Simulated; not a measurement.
# SbY, r2SCAN: a self-consistent calculation at fixed positions

Program: an electronic-structure code (development build), plane waves with its own PAW datasets. The cell is a known structure type with other elements put in, at an estimated volume. It was generated, and needn't be a real material.

## Input

Lengths are in Å, energies in eV and positions fractional. Keys for the starting density, mixing and convergence are left out.

```yaml
crystal:
  lattice:
    - [0.0, 3.162176, 3.162176]
    - [3.162176, 0.0, 3.162176]
    - [3.162176, 3.162176, 0.0]
  atoms:
    - { symbol: Sb, position: [0.5, 0.5, 0.5] }
    - { symbol: "Y", position: [0.0, 0.0, 0.0] }
kpoints:
  mp_grid: { grid: [5, 5, 5], shift: [0.0, 0.0, 0.0] }
magnetization:
  spin_polarized: false
scf:
  occupations: { method: gaussian, width: 0.193 }
  lower_state_search: "off"
hamiltonian:
  pseudopotentials: { kind: paw }
  xc: r2scan
basis:
  ecutwfc: 500
```

## Result

- Free energy: -10361.6292 eV per cell, -5180.8146 eV per atom (its zero depends on the PAW datasets)
- Energy extrapolated to zero smearing: -10361.6266 eV per cell
- Valence electrons: 26
- k-points at the start of the run: 10
- Spin: not polarised

Electrons near each atom are the smooth valence density's integral over a sphere (radii in Å: Sb 1.40, Y 1.40). The spheres may overlap, only waves up to 11 Å⁻¹ are summed, and the values aren't ionic charges.

| Atom | Electrons |
|---|---|
| Sb 1 | 13.29 |
| Y 2 | 8.73 |

Long-wave Fourier components of the smooth valence density, as its integral over the cell times exp(-iG·r), in electrons:

| h k l | d, Å | Re | Im |
|---|---|---|---|
| 0 0 1 | 3.651 | -4.08 | 0.00 |
| 0 1 0 | 3.651 | -4.08 | 0.00 |
| 1 0 0 | 3.651 | -4.08 | 0.00 |
| 1 1 1 | 3.651 | -4.08 | 0.00 |
| 0 1 1 | 3.162 | 14.8 | 0.00 |
| 1 0 1 | 3.162 | 14.8 | 0.00 |
| 1 1 0 | 3.162 | 14.8 | 0.00 |
| 0 1 -1 | 2.236 | 10.1 | 0.00 |
| 1 0 -1 | 2.236 | 10.1 | 0.00 |
| 1 1 2 | 2.236 | 10.1 | 0.00 |
| 1 2 1 | 2.236 | 10.1 | 0.00 |
| 1 -1 0 | 2.236 | 10.1 | 0.00 |
| 2 1 1 | 2.236 | 10.1 | 0.00 |
| 0 1 2 | 1.907 | -2.82 | 0.00 |

This state isn't known to be the ground state.
